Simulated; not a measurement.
# Al2Se2O6, r2SCAN: a self-consistent calculation at fixed positions

Program: an electronic-structure code (development build), plane waves with its own PAW datasets. The cell is a known structure type with other elements put in, then strained and with its atoms displaced. It was generated, and needn't be a real material.

## Input

Lengths are in Å, energies in eV and positions fractional. Keys for the starting density, mixing and convergence are left out.

```yaml
crystal:
  lattice:
    - [4.199714, 0.047758, 0.019067]
    - [0.057954, 5.116564, 0.05115]
    - [-1.719647, 0.039135, 6.088403]
  atoms:
    - { symbol: Al, position: [0.645631, 0.232622, 0.30243] }
    - { symbol: Al, position: [0.343724, 0.732634, 0.690056] }
    - { symbol: Se, position: [0.096851, 0.747948, 0.163088] }
    - { symbol: Se, position: [0.904515, 0.247142, 0.853488] }
    - { symbol: O, position: [0.734027, 0.73555, 0.100756] }
    - { symbol: O, position: [0.304455, 0.269818, 0.891847] }
    - { symbol: O, position: [0.188043, 0.501825, 0.325404] }
    - { symbol: O, position: [0.769052, 0.0129, 0.632324] }
    - { symbol: O, position: [0.777873, 0.484224, 0.666226] }
    - { symbol: O, position: [0.146163, 0.982108, 0.357441] }
kpoints:
  mp_grid: { grid: [5, 4, 3], shift: [0.5, 0.5, 0.0] }
magnetization:
  spin_polarized: false
scf:
  occupations: { method: fermi_dirac }
  lower_state_search: "off"
hamiltonian:
  pseudopotentials: { kind: paw }
  xc: r2scan
basis:
  ecutwfc: 500
```

## Result

- Free energy: -15438.3731 eV per cell, -1543.8373 eV per atom (its zero depends on the PAW datasets)
- Energy extrapolated to zero smearing: -15438.3119 eV per cell
- Valence electrons: 74
- k-points at the start of the run: 30
- Spin: not polarised

Electrons near each atom are the smooth valence density's integral over a sphere (radii in Å: Al 1.40, Se 1.40, O 0.95). The spheres may overlap, only waves up to 11 Å⁻¹ are summed, and the values aren't ionic charges.

| Atom | Electrons |
|---|---|
| Al 1 | 1.50 |
| Al 2 | 1.50 |
| Se 3 | 18.43 |
| Se 4 | 16.86 |
| O 5 | 6.12 |
| O 6 | 5.81 |
| O 7 | 5.91 |
| O 8 | 5.65 |
| O 9 | 5.82 |
| O 10 | 5.78 |

Long-wave Fourier components of the smooth valence density, as its integral over the cell times exp(-iG·r), in electrons:

| h k l | d, Å | Re | Im |
|---|---|---|---|
| 0 0 1 | 6.095 | 10.9 | -1.03 |
| 0 1 0 | 5.115 | -1.07 | -0.24 |
| 1 0 0 | 4.046 | 23.5 | 1.44 |
| 0 1 1 | 3.956 | 23.3 | -0.75 |
| 1 0 -1 | 3.884 | 25.5 | 3.86 |
| 0 1 -1 | 3.881 | -28.2 | -0.68 |
| 1 1 0 | 3.216 | 6.86 | 2.39 |
| 1 -1 0 | 3.132 | -4.53 | -0.25 |
| 1 1 -1 | 3.114 | -16.7 | 0.21 |
| 1 -1 -1 | 3.073 | 13.5 | 0.26 |
| 0 0 2 | 3.048 | -12.2 | 0.41 |
| 1 0 1 | 3.019 | -12.5 | -3.99 |
| 1 0 -2 | 2.825 | -19.7 | -0.25 |
| 0 1 2 | 2.641 | 28.0 | -1.15 |

This state isn't known to be the ground state.
